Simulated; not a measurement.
# BaNiGd2O5, a composed functional: a self-consistent calculation at fixed positions

Program: an electronic-structure code (development build), plane waves with its own PAW datasets. The cell is a known structure type with other elements put in, at an estimated volume. It was generated, and needn't be a real material.

## Input

Lengths are in Å, energies in eV and positions fractional. Keys for the starting density, mixing and convergence are left out.

```yaml
crystal:
  lattice:
    - [0.0, 5.91568, 0.0]
    - [3.804433, 0.0, 0.0]
    - [1.902216, 2.95784, -5.804094]
  atoms:
    - { symbol: Ba, position: [0.0, 0.0, 0.0] }
    - { symbol: Ni, position: [0.5, 0.5, 0.0] }
    - { symbol: Gd, position: [0.7026, 0.2026, 0.5948] }
    - { symbol: Gd, position: [0.2974, 0.7974, 0.4052] }
    - { symbol: O, position: [0.115, 0.356, 0.288] }
    - { symbol: O, position: [0.597, 0.356, 0.288] }
    - { symbol: O, position: [0.885, 0.644, 0.712] }
    - { symbol: O, position: [0.403, 0.644, 0.712] }
    - { symbol: O, position: [0.5, 0.0, 0.0] }
kpoints:
  mp_grid: { grid: [4, 5, 3], shift: [0.0, 0.0, 0.0] }
magnetization:
  spin_polarized: false
scf:
  occupations: { method: gaussian, width: 0.1379 }
  lower_state_search: "off"
hamiltonian:
  pseudopotentials: { kind: paw }
  xc: { exchange: slater, correlation: pbe }
basis:
  ecutwfc: 420
```

## Result

- Free energy: -32298.3188 eV per cell, -3588.7021 eV per atom (its zero depends on the PAW datasets)
- Energy extrapolated to zero smearing: -32297.9700 eV per cell
- Valence electrons: 94
- k-points at the start of the run: 31
- Spin: not polarised

Electrons near each atom are the smooth valence density's integral over a sphere (radii in Å: Ba 1.40, Ni 1.38, Gd 1.40, O 0.95). The spheres may overlap, only waves up to 11 Å⁻¹ are summed, and the values aren't ionic charges.

| Atom | Electrons |
|---|---|
| Ba 1 | 7.32 |
| Ni 2 | 17.97 |
| Gd 3 | 15.91 |
| Gd 4 | 15.91 |
| O 5 | 5.52 |
| O 6 | 5.52 |
| O 7 | 5.52 |
| O 8 | 5.52 |
| O 9 | 5.63 |

Long-wave Fourier components of the smooth valence density, as its integral over the cell times exp(-iG·r), in electrons:

| h k l | d, Å | Re | Im |
|---|---|---|---|
| 0 0 1 | 5.804 | -1.09 | 0.00 |
| 1 0 0 | 5.271 | -24.3 | 0.00 |
| 1 0 1 | 5.271 | -24.3 | 0.00 |
| 0 1 0 | 3.615 | -10.2 | 0.00 |
| 0 1 1 | 3.615 | -10.2 | 0.00 |
| 1 0 -1 | 3.238 | 3.70 | 0.00 |
| 1 0 2 | 3.238 | 3.70 | 0.00 |
| 1 -1 0 | 3.200 | -8.11 | 0.00 |
| 1 1 1 | 3.200 | -8.11 | 0.00 |
| 2 0 1 | 2.958 | 24.2 | 0.00 |
| 0 0 2 | 2.902 | 12.9 | 0.00 |
| 1 1 0 | 2.802 | 27.9 | 0.00 |
| 1 -1 1 | 2.802 | 27.9 | 0.00 |
| 1 -1 -1 | 2.802 | 27.9 | 0.00 |

This state isn't known to be the ground state.
